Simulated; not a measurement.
# PbGeSc3, PBE: a self-consistent calculation at fixed positions

Program: an electronic-structure code (development build), plane waves with its own PAW datasets. The cell is a known structure type with other elements put in, at an estimated volume. It was generated, and needn't be a real material.

## Input

Lengths are in Å, energies in eV and positions fractional. Keys for the starting density, mixing and convergence are left out.

```yaml
crystal:
  lattice:
    - [4.772514, 0.0, 0.0]
    - [0.0, 4.772514, 0.0]
    - [0.0, 0.0, 4.772514]
  atoms:
    - { symbol: Pb, position: [0.0, 0.0, 0.0] }
    - { symbol: Ge, position: [0.5, 0.5, 0.5] }
    - { symbol: Sc, position: [0.0, 0.5, 0.5] }
    - { symbol: Sc, position: [0.5, 0.0, 0.5] }
    - { symbol: Sc, position: [0.5, 0.5, 0.0] }
kpoints:
  mp_grid: { grid: [4, 4, 4], shift: [0.5, 0.5, 0.5] }
magnetization:
  spin_polarized: false
scf:
  occupations: { method: fermi_dirac }
  lower_state_search: "off"
hamiltonian:
  pseudopotentials: { kind: paw }
  xc: pbe
basis:
  ecutwfc: 420
```

## Result

- Free energy: -22609.8815 eV per cell, -4521.9763 eV per atom (its zero depends on the PAW datasets)
- Energy extrapolated to zero smearing: -22609.8400 eV per cell
- Valence electrons: 61
- k-points at the start of the run: 4
- Spin: not polarised

Electrons near each atom are the smooth valence density's integral over a sphere (radii in Å: Pb 1.40, Ge 1.40, Sc 1.40). The spheres may overlap, only waves up to 11 Å⁻¹ are summed, and the values aren't ionic charges.

| Atom | Electrons |
|---|---|
| Pb 1 | 12.04 |
| Ge 2 | 13.95 |
| Sc 3 | 9.77 |
| Sc 4 | 9.77 |
| Sc 5 | 9.77 |

Long-wave Fourier components of the smooth valence density, as its integral over the cell times exp(-iG·r), in electrons:

| h k l | d, Å | Re | Im |
|---|---|---|---|
| 0 0 1 | 4.772 | -9.87 | 0.00 |
| 0 1 0 | 4.772 | -9.87 | 0.00 |
| 1 0 0 | 4.772 | -9.87 | 0.00 |
| 0 1 1 | 3.375 | 12.0 | 0.00 |
| 0 1 -1 | 3.375 | 12.0 | 0.00 |
| 1 0 1 | 3.375 | 12.0 | 0.00 |
| 1 0 -1 | 3.375 | 12.0 | 0.00 |
| 1 1 0 | 3.375 | 12.0 | 0.00 |
| 1 -1 0 | 3.375 | 12.0 | 0.00 |
| 1 1 1 | 2.755 | 15.1 | 0.00 |
| 1 1 -1 | 2.755 | 15.1 | 0.00 |
| 1 -1 1 | 2.755 | 15.1 | 0.00 |
| 1 -1 -1 | 2.755 | 15.1 | 0.00 |
| 0 0 2 | 2.386 | 29.1 | 0.00 |

This state isn't known to be the ground state.
